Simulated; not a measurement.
# Na4Ag2Sb2, a composed functional: a self-consistent calculation at fixed positions

Program: an electronic-structure code (development build), plane waves with its own PAW datasets. The cell is a known structure type with other elements put in, at an estimated volume, with no exact symmetry. It was generated, and needn't be a real material.

## Input

Lengths are in Å, energies in eV and positions fractional. Keys for the starting density, mixing and convergence are left out.

```yaml
crystal:
  lattice:
    - [4.73935864, 4.02795276, -0.02313282]
    - [4.69444207, -3.97514156, -0.02279254]
    - [0.02853208, 0.00024893, -5.82100201]
  atoms:
    - { symbol: Na, position: [0.682563, 0.967829, 0.778445] }
    - { symbol: Na, position: [0.291418, 0.069158, 0.288375] }
    - { symbol: Na, position: [0.94858, 0.689364, 0.2549] }
    - { symbol: Na, position: [0.0296, 0.329777, 0.736561] }
    - { symbol: Ag, position: [0.474931, 0.426278, 0.986007] }
    - { symbol: Ag, position: [0.459681, 0.473087, 0.461831] }
    - { symbol: Sb, position: [0.241828, 0.762149, 0.773379] }
    - { symbol: Sb, position: [0.820917, 0.198397, 0.218922] }
kpoints:
  mp_grid: { grid: [3, 3, 3], shift: [0.5, 0.5, 0.5] }
magnetization:
  spin_polarized: false
scf:
  occupations: { method: fermi_dirac }
  lower_state_search: "off"
hamiltonian:
  pseudopotentials: { kind: paw }
  xc: { exchange: r2scan, correlation: pbesol }
basis:
  ecutwfc: 500
```

## Result

- Free energy: -34206.7794 eV per cell, -4275.8474 eV per atom (its zero depends on the PAW datasets)
- Energy extrapolated to zero smearing: -34206.7793 eV per cell
- Valence electrons: 104
- k-points at the start of the run: 14
- Spin: not polarised

Electrons near each atom are the smooth valence density's integral over a sphere (radii in Å: Na 1.40, Ag 1.40, Sb 1.40). The spheres may overlap, only waves up to 11 Å⁻¹ are summed, and the values aren't ionic charges.

| Atom | Electrons |
|---|---|
| Na 1 | 8.22 |
| Na 2 | 8.24 |
| Na 3 | 8.21 |
| Na 4 | 8.22 |
| Ag 5 | 18.11 |
| Ag 6 | 18.03 |
| Sb 7 | 13.17 |
| Sb 8 | 13.18 |

Long-wave Fourier components of the smooth valence density, as the integral over the cell of the density times exp(-iG·r), in electrons:

| h k l | d, Å | Re | Im |
|---|---|---|---|
| 1 0 0 | 6.136 | -16.8 | -7.57 |
| 0 1 0 | 6.069 | -18.5 | -11.2 |
| 0 0 1 | 5.821 | 3.42 | -2.36 |
| 1 1 0 | 4.716 | 32.1 | 14.4 |
| 1 0 1 | 4.237 | 10.1 | 1.67 |
| 0 1 1 | 4.214 | -10.9 | -3.86 |
| 1 0 -1 | 4.210 | -11.1 | 7.60 |
| 0 1 -1 | 4.188 | 14.6 | -2.91 |
| 1 -1 0 | 4.001 | 7.21 | 2.66 |
| 1 1 1 | 3.682 | 2.87 | 3.43 |
| 1 1 -1 | 3.647 | 3.62 | 6.42 |
| 1 -1 1 | 3.297 | -21.5 | -10.7 |
| 1 -1 -1 | 3.297 | 14.8 | 7.61 |
| 2 0 0 | 3.068 | 10.3 | 16.3 |

This state isn't known to be the ground state.
